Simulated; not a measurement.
# OsO3Pr2, PBE: a self-consistent calculation at fixed positions

Program: an electronic-structure code (development build), plane waves with its own PAW datasets. The cell is a known structure type with other elements put in, then strained and with its atoms displaced. It was generated, and needn't be a real material.

## Input

Lengths are in Å, energies in eV and positions fractional. Keys for the starting density, mixing and convergence are left out.

```yaml
crystal:
  lattice:
    - [2.422486, 2.35062, -0.070244]
    - [2.432642, -2.361391, 0.032426]
    - [1.626094, 0.238361, -11.126787]
  atoms:
    - { symbol: Os, position: [0.628513, 0.715653, 0.507514] }
    - { symbol: O, position: [0.242884, 0.20021, 0.486569] }
    - { symbol: O, position: [0.832626, 0.852482, 0.318258] }
    - { symbol: Pr, position: [0.290149, 0.264444, 0.272233] }
    - { symbol: Pr, position: [0.169894, 0.190933, 0.708758] }
    - { symbol: O, position: [0.687385, 0.705004, 0.679801] }
kpoints:
  mp_grid: { grid: [5, 5, 2], shift: [0.5, 0.5, 0.5] }
magnetization:
  spin_polarized: false
scf:
  occupations: { method: fermi_dirac }
  lower_state_search: "off"
hamiltonian:
  pseudopotentials: { kind: paw }
  xc: pbe
basis:
  ecutwfc: 420
```

## Result

- Free energy: -26955.8662 eV per cell, -4492.6444 eV per atom (its zero depends on the PAW datasets)
- Energy extrapolated to zero smearing: -26955.4491 eV per cell
- Valence electrons: 60
- k-points at the start of the run: 25
- Spin: not polarised

Electrons near each atom are the smooth valence density's integral over a sphere (radii in Å: Os 1.40, O 0.95, Pr 1.40). The spheres may overlap, only waves up to 11 Å⁻¹ are summed, and the values aren't ionic charges.

| Atom | Electrons |
|---|---|
| Os 1 | 14.88 |
| O 2 | 5.61 |
| O 3 | 5.73 |
| Pr 4 | 10.69 |
| Pr 5 | 10.63 |
| O 6 | 5.75 |

Long-wave Fourier components of the smooth valence density, as its integral over the cell times exp(-iG·r), in electrons:

| h k l | d, Å | Re | Im |
|---|---|---|---|
| 0 0 1 | 11.106 | -30.9 | -0.08 |
| 0 0 2 | 5.553 | -6.27 | -2.63 |
| 0 0 3 | 3.702 | 2.48 | 2.03 |
| 0 1 0 | 3.379 | 2.57 | 1.13 |
| 1 0 0 | 3.343 | -4.68 | -1.00 |
| 1 0 1 | 3.329 | 4.25 | -3.25 |
| 0 1 1 | 3.304 | -2.49 | -7.45 |
| 0 1 -1 | 3.166 | 1.57 | -4.77 |
| 1 0 -1 | 3.086 | 7.02 | -3.57 |
| 1 0 2 | 3.055 | -6.90 | 8.66 |
| 0 1 2 | 2.990 | -1.72 | 11.8 |
| 0 1 -2 | 2.794 | -3.70 | 6.24 |
| 0 0 4 | 2.776 | 18.0 | 1.46 |
| 1 0 -2 | 2.705 | -7.19 | 3.23 |

This state isn't known to be the ground state.
